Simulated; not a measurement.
# Ag6Ti2N8, PBE: a self-consistent calculation at fixed positions

Program: an electronic-structure code (development build), plane waves with its own PAW datasets. The cell is a known structure type with other elements put in, at an estimated volume. It was generated, and needn't be a real material.

## Input

Lengths are in Å, energies in eV and positions fractional. Keys for the starting density, mixing and convergence are left out.

```yaml
crystal:
  lattice:
    - [6.821285, 0.0, 0.0]
    - [0.0, 5.908864, 0.0]
    - [0.0, 0.0, 5.532334]
  atoms:
    - { symbol: Ag, position: [0.2512, 0.8455, 0.6592] }
    - { symbol: Ag, position: [0.2488, 0.1545, 0.1592] }
    - { symbol: Ag, position: [0.7488, 0.8455, 0.6592] }
    - { symbol: Ag, position: [0.7512, 0.1545, 0.1592] }
    - { symbol: Ag, position: [0.0, 0.3205, 0.6775] }
    - { symbol: Ag, position: [0.5, 0.6795, 0.1775] }
    - { symbol: Ti, position: [0.0, 0.674, 0.16] }
    - { symbol: Ti, position: [0.5, 0.326, 0.66] }
    - { symbol: "N", position: [0.752, 0.842, 0.025] }
    - { symbol: "N", position: [0.748, 0.158, 0.525] }
    - { symbol: "N", position: [0.248, 0.842, 0.025] }
    - { symbol: "N", position: [0.252, 0.158, 0.525] }
    - { symbol: "N", position: [0.0, 0.295, 0.104] }
    - { symbol: "N", position: [0.5, 0.705, 0.604] }
    - { symbol: "N", position: [0.0, 0.68, 0.59] }
    - { symbol: "N", position: [0.5, 0.32, 0.09] }
kpoints:
  mp_grid: { grid: [3, 3, 3], shift: [0.0, 0.0, 0.5] }
magnetization:
  spin_polarized: false
scf:
  occupations: { method: fermi_dirac }
  lower_state_search: "off"
hamiltonian:
  pseudopotentials: { kind: paw }
  xc: pbe
basis:
  ecutwfc: 420
```

## Result

- Free energy: -53595.6148 eV per cell, -3349.7259 eV per atom (its zero depends on the PAW datasets)
- Energy extrapolated to zero smearing: -53595.3905 eV per cell
- Valence electrons: 178
- k-points at the start of the run: 8
- Spin: not polarised

Electrons near each atom are the smooth valence density's integral over a sphere (radii in Å: Ag 1.40, Ti 1.40, N 1.02). The spheres may overlap, only waves up to 11 Å⁻¹ are summed, and the values aren't ionic charges.

| Atom | Electrons |
|---|---|
| Ag 1 | 18.76 |
| Ag 2 | 18.76 |
| Ag 3 | 18.76 |
| Ag 4 | 18.76 |
| Ag 5 | 18.19 |
| Ag 6 | 18.19 |
| Ti 7 | 10.80 |
| Ti 8 | 10.80 |
| N 9 | 4.83 |
| N 10 | 4.83 |
| N 11 | 4.83 |
| N 12 | 4.83 |
| N 13 | 4.85 |
| N 14 | 4.85 |
| N 15 | 4.74 |
| N 16 | 4.74 |

Long-wave Fourier components of the smooth valence density, as its integral over the cell times exp(-iG·r), in electrons:

| h k l | d, Å | Re | Im |
|---|---|---|---|
| 0 1 0 | 5.909 | 17.7 | 0.00 |
| 1 1 0 | 4.466 | 0.00 | -12.5 |
| 1 -1 0 | 4.466 | 0.00 | 12.5 |
| 1 0 1 | 4.297 | -3.77 | 11.3 |
| 1 0 -1 | 4.297 | -3.77 | -11.3 |
| 0 1 1 | 4.038 | -10.5 | -5.13 |
| 0 1 -1 | 4.038 | 10.5 | -5.13 |
| 1 1 1 | 3.475 | 2.60 | -5.07 |
| 1 1 -1 | 3.475 | 2.60 | 5.07 |
| 1 -1 1 | 3.475 | 2.60 | -5.07 |
| 1 -1 -1 | 3.475 | 2.60 | 5.07 |
| 2 0 0 | 3.411 | -11.2 | 0.00 |
| 0 2 0 | 2.954 | -57.3 | 0.00 |
| 2 1 0 | 2.954 | -57.2 | 0.00 |

This state isn't known to be the ground state.
